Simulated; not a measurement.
# Zr2Fe2Cl11, PBE: a self-consistent calculation at fixed positions

Program: an electronic-structure code (development build), plane waves with its own PAW datasets. The cell is a crystal's, with a point defect. It was generated, and needn't be a real material.

## Input

Lengths are in Å, energies in eV and positions fractional. Keys for the starting density, mixing and convergence are left out.

```yaml
crystal:
  lattice:
    - [3.118661, 5.372811, -0.012017]
    - [-3.181464, 5.40907, -0.10559]
    - [0.175531, -0.127374, 11.676998]
  atoms:
    - { symbol: Zr, position: [0.667191, 0.686324, 0.744676] }
    - { symbol: Zr, position: [0.330511, 0.345672, 0.252694] }
    - { symbol: Fe, position: [0.010808, 0.993715, 0.74998] }
    - { symbol: Fe, position: [0.997557, 0.003513, 0.247292] }
    - { symbol: Cl, position: [0.335259, 0.979666, 0.629649] }
    - { symbol: Cl, position: [0.695858, 0.321356, 0.628817] }
    - { symbol: Cl, position: [0.969421, 0.697448, 0.633757] }
    - { symbol: Cl, position: [0.688034, 0.977128, 0.867749] }
    - { symbol: Cl, position: [0.968646, 0.341156, 0.87001] }
    - { symbol: Cl, position: [0.332306, 0.692825, 0.867477] }
    - { symbol: Cl, position: [0.664594, 0.00857, 0.368873] }
    - { symbol: Cl, position: [0.313096, 0.658447, 0.373435] }
    - { symbol: Cl, position: [0.016281, 0.305344, 0.365323] }
    - { symbol: Cl, position: [0.026473, 0.678392, 0.125923] }
    - { symbol: Cl, position: [0.673805, 0.316874, 0.124926] }
kpoints:
  mp_grid: { grid: [4, 4, 2], shift: [0.5, 0.0, 0.0] }
magnetization:
  spin_polarized: false
scf:
  occupations: { method: fermi_dirac }
  lower_state_search: "off"
hamiltonian:
  pseudopotentials: { kind: paw }
  xc: pbe
basis:
  ecutwfc: 420
```

## Result

- Free energy: -29219.6135 eV per cell, -1947.9742 eV per atom (its zero depends on the PAW datasets)
- Energy extrapolated to zero smearing: -29219.4608 eV per cell
- Valence electrons: 133
- k-points at the start of the run: 16
- Spin: not polarised

Electrons near each atom are the smooth valence density's integral over a sphere (radii in Å: Zr 1.40, Fe 1.40, Cl 1.28). The spheres may overlap, only waves up to 11 Å⁻¹ are summed, and the values aren't ionic charges.

| Atom | Electrons |
|---|---|
| Zr 1 | 10.13 |
| Zr 2 | 9.95 |
| Fe 3 | 15.40 |
| Fe 4 | 15.30 |
| Cl 5 | 6.25 |
| Cl 6 | 6.21 |
| Cl 7 | 6.31 |
| Cl 8 | 6.28 |
| Cl 9 | 6.22 |
| Cl 10 | 6.23 |
| Cl 11 | 6.20 |
| Cl 12 | 6.24 |
| Cl 13 | 6.25 |
| Cl 14 | 6.23 |
| Cl 15 | 6.20 |

Long-wave Fourier components of the smooth valence density, as its integral over the cell times exp(-iG·r), in electrons:

| h k l | d, Å | Re | Im |
|---|---|---|---|
| 0 0 1 | 11.671 | -4.61 | 5.33 |
| 0 0 2 | 5.835 | -51.6 | 5.10 |
| 0 1 0 | 5.464 | 17.2 | 2.48 |
| 1 0 0 | 5.412 | 24.2 | 5.46 |
| 1 1 0 | 5.390 | 24.5 | 4.90 |
| 0 1 -1 | 5.020 | 14.8 | -5.06 |
| 1 0 1 | 4.937 | -11.4 | 1.51 |
| 1 1 -1 | 4.934 | -18.1 | 6.64 |
| 1 0 -1 | 4.882 | 15.9 | 4.99 |
| 0 1 1 | 4.880 | -22.2 | 6.16 |
| 1 1 1 | 4.854 | 23.5 | -0.52 |
| 0 1 -2 | 4.064 | -19.9 | -4.71 |
| 1 1 -2 | 4.003 | -21.3 | 2.97 |
| 1 0 2 | 3.997 | -13.9 | -2.11 |

This state isn't known to be the ground state.
